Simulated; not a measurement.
# Sc2Cd6, r2SCAN: a self-consistent calculation at fixed positions

Program: an electronic-structure code (development build), plane waves with its own PAW datasets. The cell is strained, with displaced atoms. It was generated, and needn't be a real material.

## Input

Lengths are in Å, energies in eV and positions fractional. Keys for the starting density, mixing and convergence are left out.

```yaml
crystal:
  lattice:
    - [2.948578, 5.291969, -0.000812]
    - [-3.274446, 5.480108, 0.042221]
    - [-0.032992, 0.018329, 4.753998]
  atoms:
    - { symbol: Sc, position: [0.372544, 0.324338, 0.292476] }
    - { symbol: Sc, position: [0.6496, 0.67462, 0.781548] }
    - { symbol: Cd, position: [0.849141, 0.81562, 0.263624] }
    - { symbol: Cd, position: [0.181717, 0.67837, 0.730432] }
    - { symbol: Cd, position: [0.352913, 0.822357, 0.275557] }
    - { symbol: Cd, position: [0.187932, 0.161178, 0.771218] }
    - { symbol: Cd, position: [0.830891, 0.323046, 0.257324] }
    - { symbol: Cd, position: [0.661179, 0.184396, 0.772757] }
kpoints:
  mp_grid: { grid: [4, 3, 4], shift: [0.5, 0.0, 0.0] }
magnetization:
  spin_polarized: false
scf:
  occupations: { method: fermi_dirac }
  lower_state_search: "off"
hamiltonian:
  pseudopotentials: { kind: paw }
  xc: r2scan
basis:
  ecutwfc: 500
```

## Result

- Free energy: -53891.4675 eV per cell, -6736.4334 eV per atom (its zero depends on the PAW datasets)
- Energy extrapolated to zero smearing: -53891.3969 eV per cell
- Valence electrons: 142
- k-points at the start of the run: 24
- Spin: not polarised

Electrons near each atom are the smooth valence density's integral over a sphere (radii in Å: Sc 1.40, Cd 1.40). The spheres may overlap, only waves up to 11 Å⁻¹ are summed, and the values aren't ionic charges.

| Atom | Electrons |
|---|---|
| Sc 1 | 9.54 |
| Sc 2 | 9.52 |
| Cd 3 | 18.87 |
| Cd 4 | 18.93 |
| Cd 5 | 18.94 |
| Cd 6 | 18.87 |
| Cd 7 | 18.91 |
| Cd 8 | 18.94 |

Long-wave Fourier components of the smooth valence density, as its integral over the cell times exp(-iG·r), in electrons:

| h k l | d, Å | Re | Im |
|---|---|---|---|
| 0 1 0 | 5.527 | 7.44 | 0.92 |
| 1 1 0 | 5.379 | 12.7 | -0.79 |
| 1 0 0 | 5.245 | 1.27 | -0.91 |
| 0 0 1 | 4.754 | -2.91 | -0.01 |
| 0 1 1 | 3.632 | 15.6 | -3.63 |
| 0 1 -1 | 3.576 | -12.2 | -6.42 |
| 1 1 1 | 3.574 | -13.4 | -2.04 |
| 1 1 -1 | 3.549 | 9.41 | -3.47 |
| 1 0 -1 | 3.536 | -17.6 | 6.82 |
| 1 0 1 | 3.509 | 17.0 | 1.96 |
| 1 2 0 | 3.190 | -14.5 | -2.74 |
| 1 -1 0 | 3.107 | -15.2 | -4.50 |
| 2 1 0 | 3.028 | -15.2 | 3.44 |
| 0 2 0 | 2.764 | -53.0 | -1.28 |

This state isn't known to be the ground state.
